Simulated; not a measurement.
# PbAl3Sr, PBE0: a self-consistent calculation at fixed positions

Program: an electronic-structure code (development build), plane waves with its own PAW datasets. The cell is a crystal's, with a point defect. It was generated, and needn't be a real material.

## Input

Lengths are in Å, energies in eV and positions fractional. Keys for the starting density, mixing and convergence are left out.

```yaml
crystal:
  lattice:
    - [0.06143, 4.67698, -0.113766]
    - [4.7514, 0.06143, -0.04031]
    - [2.45673, 2.511206, -6.157031]
  atoms:
    - { symbol: Pb, position: [0.786952, 0.248376, 0.475673] }
    - { symbol: Al, position: [0.224752, 0.739177, 0.520354] }
    - { symbol: Al, position: [0.388885, 0.370771, 0.201136] }
    - { symbol: Al, position: [0.614202, 0.585044, 0.800283] }
    - { symbol: Sr, position: [0.999707, 0.979844, 0.012438] }
kpoints:
  mp_grid: { grid: [3, 2, 2], shift: [0, 0, 0] }
magnetization:
  spin_polarized: false
scf:
  occupations: { method: methfessel_paxton, width: 0.0343 }
hamiltonian:
  pseudopotentials: { kind: paw }
  xc: pbe0
basis:
  ecutwfc: 420
```

## Result

The hybrid ran on the mesh above. Its free energy and density were then corrected to a 4×4×3 mesh, by adding the change that a PBE run showed between the two meshes.

- Free energy: -17067.5483 eV per cell, -3413.5097 eV per atom (its zero depends on the PAW datasets)
- Valence electrons: 33
- k-points at the start of the run: 8
- Spin: not polarised

Electrons near each atom are the smooth valence density's integral over a sphere (radii in Å: Pb 1.40, Al 1.40, Sr 1.40). The spheres may overlap, only waves up to 11 Å⁻¹ are summed, and the values aren't ionic charges.

| Atom | Electrons |
|---|---|
| Pb 1 | 12.10 |
| Al 2 | 1.80 |
| Al 3 | 2.04 |
| Al 4 | 1.98 |
| Sr 5 | 7.97 |

Long-wave Fourier components of the smooth valence density, as its integral over the cell times exp(-iG·r), in electrons:

| h k l | d, Å | Re | Im |
|---|---|---|---|
| 0 0 1 | 6.074 | -4.54 | -2.14 |
| 0 1 1 | 4.448 | 2.44 | 8.65 |
| 1 0 1 | 4.431 | 3.24 | -9.25 |
| 0 1 0 | 4.400 | 4.24 | -8.25 |
| 1 0 0 | 4.293 | 6.82 | 8.50 |
| 1 1 1 | 3.374 | -2.50 | 0.94 |
| 1 -1 0 | 3.289 | -2.35 | 1.05 |
| 1 0 2 | 3.134 | 4.39 | 6.58 |
| 0 1 2 | 3.106 | 7.57 | -6.99 |
| 0 1 -1 | 3.058 | 6.10 | 8.12 |
| 0 0 2 | 3.037 | 11.5 | 1.41 |
| 1 1 2 | 3.008 | 13.0 | 0.53 |
| 1 0 -1 | 2.991 | 1.95 | -6.23 |
| 1 -1 1 | 2.920 | 12.3 | -1.61 |

This state isn't known to be the ground state.
